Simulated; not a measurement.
# F2O2Cl2Pb4, PBE: a self-consistent calculation at fixed positions

Program: an electronic-structure code (development build), plane waves with its own PAW datasets. The cell is strained, with displaced atoms. It was generated, and needn't be a real material.

## Input

Lengths are in Å, energies in eV and positions fractional. Keys for the starting density, mixing and convergence are left out.

```yaml
crystal:
  lattice:
    - [-5.77938, 0.128397, 0.018305]
    - [0.127834, -5.712786, 0.182391]
    - [-0.083872, 2.656689, 6.139022]
  atoms:
    - { symbol: F, position: [0.522308, 0.277664, 0.508278] }
    - { symbol: F, position: [0.478012, 0.704266, 0.506163] }
    - { symbol: O, position: [0.011866, 0.285238, 0.520033] }
    - { symbol: O, position: [0.965672, 0.708255, 0.449758] }
    - { symbol: Cl, position: [0.776651, 0.233806, 0.020387] }
    - { symbol: Cl, position: [0.183866, 0.771796, 0.002022] }
    - { symbol: Pb, position: [0.812819, 0.89551, 0.315019] }
    - { symbol: Pb, position: [0.229204, 0.395944, 0.306771] }
    - { symbol: Pb, position: [0.742445, 0.584902, 0.73234] }
    - { symbol: Pb, position: [0.229897, 0.087139, 0.711402] }
kpoints:
  mp_grid: { grid: [3, 4, 3], shift: [0.5, 0.5, 0.5] }
magnetization:
  spin_polarized: false
scf:
  occupations: { method: fermi_dirac }
  lower_state_search: "off"
hamiltonian:
  pseudopotentials: { kind: paw }
  xc: pbe
basis:
  ecutwfc: 420
```

## Result

- Free energy: -52539.2448 eV per cell, -5253.9245 eV per atom (its zero depends on the PAW datasets)
- Energy extrapolated to zero smearing: -52539.2448 eV per cell
- Valence electrons: 96
- k-points at the start of the run: 18
- Spin: not polarised

Electrons near each atom are the smooth valence density's integral over a sphere (radii in Å: F 0.96, O 0.95, Cl 1.28, Pb 1.40). The spheres may overlap, only waves up to 11 Å⁻¹ are summed, and the values aren't ionic charges.

| Atom | Electrons |
|---|---|
| F 1 | 6.71 |
| F 2 | 6.70 |
| O 3 | 5.65 |
| O 4 | 5.74 |
| Cl 5 | 6.18 |
| Cl 6 | 6.20 |
| Pb 7 | 12.26 |
| Pb 8 | 12.02 |
| Pb 9 | 11.85 |
| Pb 10 | 11.77 |

Long-wave Fourier components of the smooth valence density, as its integral over the cell times exp(-iG·r), in electrons:

| h k l | d, Å | Re | Im |
|---|---|---|---|
| 0 0 1 | 6.221 | -25.0 | -0.20 |
| 1 0 0 | 5.775 | 8.14 | 0.64 |
| 0 1 0 | 5.312 | -4.38 | -0.37 |
| 0 1 -1 | 5.060 | 3.68 | 0.94 |
| 1 0 1 | 4.250 | 2.77 | -4.79 |
| 1 0 -1 | 4.214 | 2.94 | 6.12 |
| 1 -1 0 | 3.986 | 15.3 | -3.61 |
| 1 -1 1 | 3.890 | 9.16 | -3.81 |
| 1 1 0 | 3.837 | -7.34 | -0.15 |
| 1 1 -1 | 3.727 | -19.1 | -2.06 |
| 0 1 1 | 3.461 | 6.21 | 0.69 |
| 0 1 -2 | 3.256 | 3.85 | 0.79 |
| 0 0 2 | 3.110 | 1.04 | 4.89 |
| 1 -1 -1 | 2.995 | -31.4 | -2.22 |

This state isn't known to be the ground state.
